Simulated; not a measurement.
# O2Gd2SSe, HSE06: a self-consistent calculation at fixed positions

Program: an electronic-structure code (development build), plane waves with its own PAW datasets. The cell is a crystal's, with a point defect. It was generated, and needn't be a real material.

## Input

Lengths are in Å, energies in eV and positions fractional. Keys for the starting density, mixing and convergence are left out.

```yaml
crystal:
  lattice:
    - [2.15528, 3.756519, 0.081667]
    - [-2.047312, 3.694183, 0.103113]
    - [-0.037111, 0.184611, 7.133068]
  atoms:
    - { symbol: O, position: [0.346675, 0.334483, 0.371484] }
    - { symbol: O, position: [0.63351, 0.686382, 0.63097] }
    - { symbol: Gd, position: [0.668738, 0.665288, 0.264635], spin: 7.0 }
    - { symbol: Gd, position: [0.336053, 0.320934, 0.721123], spin: -7.0 }
    - { symbol: S, position: [0.993984, 0.002361, 0.004903] }
    - { symbol: Se, position: [0.159508, 0.890407, 0.54452] }
kpoints:
  mp_grid: { grid: [5, 5, 3], shift: [0, 0, 0] }
magnetization:
  spin_polarized: true
scf:
  occupations: { method: fermi_dirac }
hamiltonian:
  pseudopotentials: { kind: paw }
  xc: hse06
basis:
  ecutwfc: 420
```

## Result

- Free energy: -26182.6702 eV per cell, -4363.7784 eV per atom (its zero depends on the PAW datasets)
- Energy extrapolated to zero smearing: -26182.6700 eV per cell
- Valence electrons: 70
- k-points at the start of the run: 38
- Spin: collinear
- Total spin moment of the cell: about 0.0 μB

Electrons near each atom are the smooth valence density's integral over a sphere (radii in Å: O 0.95, Gd 1.40, S 1.32, Se 1.40). The spheres may overlap, only waves up to 11 Å⁻¹ are summed, and the values aren't ionic charges. The spin moments are the program's own, from other spheres that don't overlap.

| Atom | Electrons | Spin moment, μB |
|---|---|---|
| O 1 | 5.63 | -0.01 |
| O 2 | 5.68 | 0.01 |
| Gd 3 | 15.47 | 6.95 |
| Gd 4 | 15.80 | -6.91 |
| S 5 | 5.31 | 0.00 |
| Se 6 | 15.64 | 0.01 |

Long-wave Fourier components of the smooth valence density, as its integral over the cell times exp(-iG·r), in electrons:

| h k l | d, Å | Re | Im |
|---|---|---|---|
| 0 0 1 | 7.126 | -21.1 | 3.74 |
| 1 1 0 | 3.720 | -1.72 | -3.88 |
| 1 0 0 | 3.706 | -8.11 | -10.7 |
| 0 1 0 | 3.613 | -2.79 | 7.23 |
| 0 0 2 | 3.563 | -9.69 | -8.52 |
| 1 1 1 | 3.369 | -14.6 | 5.08 |
| 1 0 1 | 3.308 | 19.1 | 11.9 |
| 0 1 1 | 3.268 | 10.1 | -2.51 |
| 1 0 -1 | 3.267 | -13.6 | 9.58 |
| 1 1 -1 | 3.231 | 8.26 | 0.12 |
| 0 1 -1 | 3.178 | -12.0 | -9.67 |
| 1 1 2 | 2.641 | 14.8 | -6.04 |
| 1 0 2 | 2.588 | 13.2 | -9.47 |
| 0 1 2 | 2.582 | 22.6 | 1.05 |

This state isn't known to be the ground state.
